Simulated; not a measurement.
# Y2S4Rb4, r2SCAN: a self-consistent calculation at fixed positions

Program: an electronic-structure code (development build), plane waves with its own PAW datasets. The cell is a known structure type with other elements put in, then strained and with its atoms displaced. It was generated, and needn't be a real material.

## Input

Lengths are in Å, energies in eV and positions fractional. Keys for the starting density, mixing and convergence are left out.

```yaml
crystal:
  lattice:
    - [-0.118947, 0.243724, 6.684247]
    - [7.632153, 0.015091, -0.140737]
    - [3.889252, 7.260886, -3.150662]
  atoms:
    - { symbol: "Y", position: [0.252121, 0.99058, 0.993967] }
    - { symbol: "Y", position: [0.743173, 0.952409, 0.01002] }
    - { symbol: S, position: [0.885725, 0.259071, 0.798578] }
    - { symbol: S, position: [0.132111, 0.720424, 0.21714] }
    - { symbol: S, position: [0.600448, 0.059017, 0.210443] }
    - { symbol: S, position: [0.37243, 0.937029, 0.789846] }
    - { symbol: Rb, position: [0.11505, 0.187659, 0.303057] }
    - { symbol: Rb, position: [0.842537, 0.821042, 0.68918] }
    - { symbol: Rb, position: [0.372907, 0.499261, 0.6842] }
    - { symbol: Rb, position: [0.612111, 0.508393, 0.287203] }
kpoints:
  mp_grid: { grid: [3, 3, 3], shift: [0.5, 0.0, 0.5] }
magnetization:
  spin_polarized: false
scf:
  occupations: { method: fermi_dirac }
  lower_state_search: "off"
hamiltonian:
  pseudopotentials: { kind: paw }
  xc: r2scan
basis:
  ecutwfc: 500
```

## Result

- Free energy: -24467.9353 eV per cell, -2446.7935 eV per atom (its zero depends on the PAW datasets)
- Energy extrapolated to zero smearing: -24467.8350 eV per cell
- Valence electrons: 82
- k-points at the start of the run: 14
- Spin: not polarised

Electrons near each atom are the smooth valence density's integral over a sphere (radii in Å: Y 1.40, S 1.32, Rb 1.40). The spheres may overlap, only waves up to 11 Å⁻¹ are summed, and the values aren't ionic charges.

| Atom | Electrons |
|---|---|
| Y 1 | 9.17 |
| Y 2 | 9.00 |
| S 3 | 5.31 |
| S 4 | 5.39 |
| S 5 | 5.32 |
| S 6 | 5.45 |
| Rb 7 | 7.44 |
| Rb 8 | 7.45 |
| Rb 9 | 7.44 |
| Rb 10 | 7.46 |

Long-wave Fourier components of the smooth valence density, as its integral over the cell times exp(-iG·r), in electrons:

| h k l | d, Å | Re | Im |
|---|---|---|---|
| 0 0 1 | 7.361 | 14.2 | -0.95 |
| 0 1 1 | 6.789 | 16.9 | 3.51 |
| 0 1 0 | 6.757 | 17.7 | 3.45 |
| 1 0 0 | 6.245 | -2.04 | -0.28 |
| 1 0 -1 | 5.916 | -0.13 | 0.18 |
| 1 -1 -1 | 5.114 | -3.49 | -1.99 |
| 1 1 0 | 4.932 | 2.85 | -1.25 |
| 1 -1 0 | 4.304 | 6.46 | 2.39 |
| 1 1 1 | 4.210 | -5.65 | -2.23 |
| 0 1 2 | 4.138 | 22.7 | 3.41 |
| 0 1 -1 | 4.116 | 21.7 | 1.03 |
| 1 -1 -2 | 4.102 | -3.79 | 0.74 |
| 1 0 1 | 4.096 | -0.69 | 0.43 |
| 1 1 -1 | 3.993 | 0.64 | -1.11 |

This state isn't known to be the ground state.
